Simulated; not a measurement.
# S4Sb4I4, r2SCAN: a self-consistent calculation at fixed positions

Program: an electronic-structure code (development build), plane waves with its own PAW datasets. The cell is strained, with displaced atoms. It was generated, and needn't be a real material.

## Input

Lengths are in Å, energies in eV and positions fractional. Keys for the starting density, mixing and convergence are left out.

```yaml
crystal:
  lattice:
    - [8.468024, 0.023783, -0.003229]
    - [0.028293, 10.037745, 0.080357]
    - [-0.001582, 0.033098, 4.144958]
  atoms:
    - { symbol: S, position: [0.831054, 0.05899, 0.254761] }
    - { symbol: S, position: [0.159487, 0.94128, 0.74984] }
    - { symbol: S, position: [0.331975, 0.439365, 0.250804] }
    - { symbol: S, position: [0.667307, 0.560825, 0.756993] }
    - { symbol: Sb, position: [0.122244, 0.130486, 0.253031] }
    - { symbol: Sb, position: [0.879895, 0.878385, 0.745292] }
    - { symbol: Sb, position: [0.615251, 0.366761, 0.26598] }
    - { symbol: Sb, position: [0.386072, 0.628999, 0.735722] }
    - { symbol: I, position: [0.514034, 0.829258, 0.246002] }
    - { symbol: I, position: [0.483599, 0.176598, 0.771699] }
    - { symbol: I, position: [0.018677, 0.676157, 0.257053] }
    - { symbol: I, position: [0.985675, 0.326053, 0.735262] }
kpoints:
  mp_grid: { grid: [2, 2, 4], shift: [0.5, 0.0, 0.0] }
magnetization:
  spin_polarized: false
scf:
  occupations: { method: fermi_dirac }
  lower_state_search: "off"
hamiltonian:
  pseudopotentials: { kind: paw }
  xc: r2scan
basis:
  ecutwfc: 500
```

## Result

- Free energy: -59735.5221 eV per cell, -4977.9602 eV per atom (its zero depends on the PAW datasets)
- Energy extrapolated to zero smearing: -59735.5220 eV per cell
- Valence electrons: 152
- k-points at the start of the run: 8
- Spin: not polarised

Electrons near each atom are the smooth valence density's integral over a sphere (radii in Å: S 1.32, Sb 1.40, I 1.40). The spheres may overlap, only waves up to 11 Å⁻¹ are summed, and the values aren't ionic charges.

| Atom | Electrons |
|---|---|
| S 1 | 5.22 |
| S 2 | 5.26 |
| S 3 | 5.23 |
| S 4 | 5.23 |
| Sb 5 | 12.81 |
| Sb 6 | 12.86 |
| Sb 7 | 12.83 |
| Sb 8 | 12.84 |
| I 9 | 15.08 |
| I 10 | 15.09 |
| I 11 | 15.08 |
| I 12 | 15.08 |

Long-wave Fourier components of the smooth valence density, as the integral over the cell of the density times exp(-iG·r), in electrons:

| h k l | d, Å | Re | Im |
|---|---|---|---|
| 0 1 0 | 10.037 | 0.91 | -0.94 |
| 1 0 0 | 8.468 | -0.57 | -0.55 |
| 1 1 0 | 6.490 | 8.46 | 0.86 |
| 1 -1 0 | 6.454 | 8.64 | 0.43 |
| 0 2 0 | 5.018 | -21.2 | 0.76 |
| 1 2 0 | 4.328 | -23.5 | 0.95 |
| 1 -2 0 | 4.306 | 25.2 | 0.94 |
| 2 0 0 | 4.234 | 46.1 | -0.59 |
| 0 0 1 | 4.145 | -2.25 | -0.15 |
| 2 1 0 | 3.909 | -17.5 | 0.65 |
| 2 -1 0 | 3.893 | 16.2 | 0.15 |
| 0 1 1 | 3.853 | 10.1 | -0.92 |
| 0 1 -1 | 3.809 | -5.27 | -0.19 |
| 1 0 -1 | 3.724 | -1.61 | -0.58 |

This state isn't known to be the ground state.
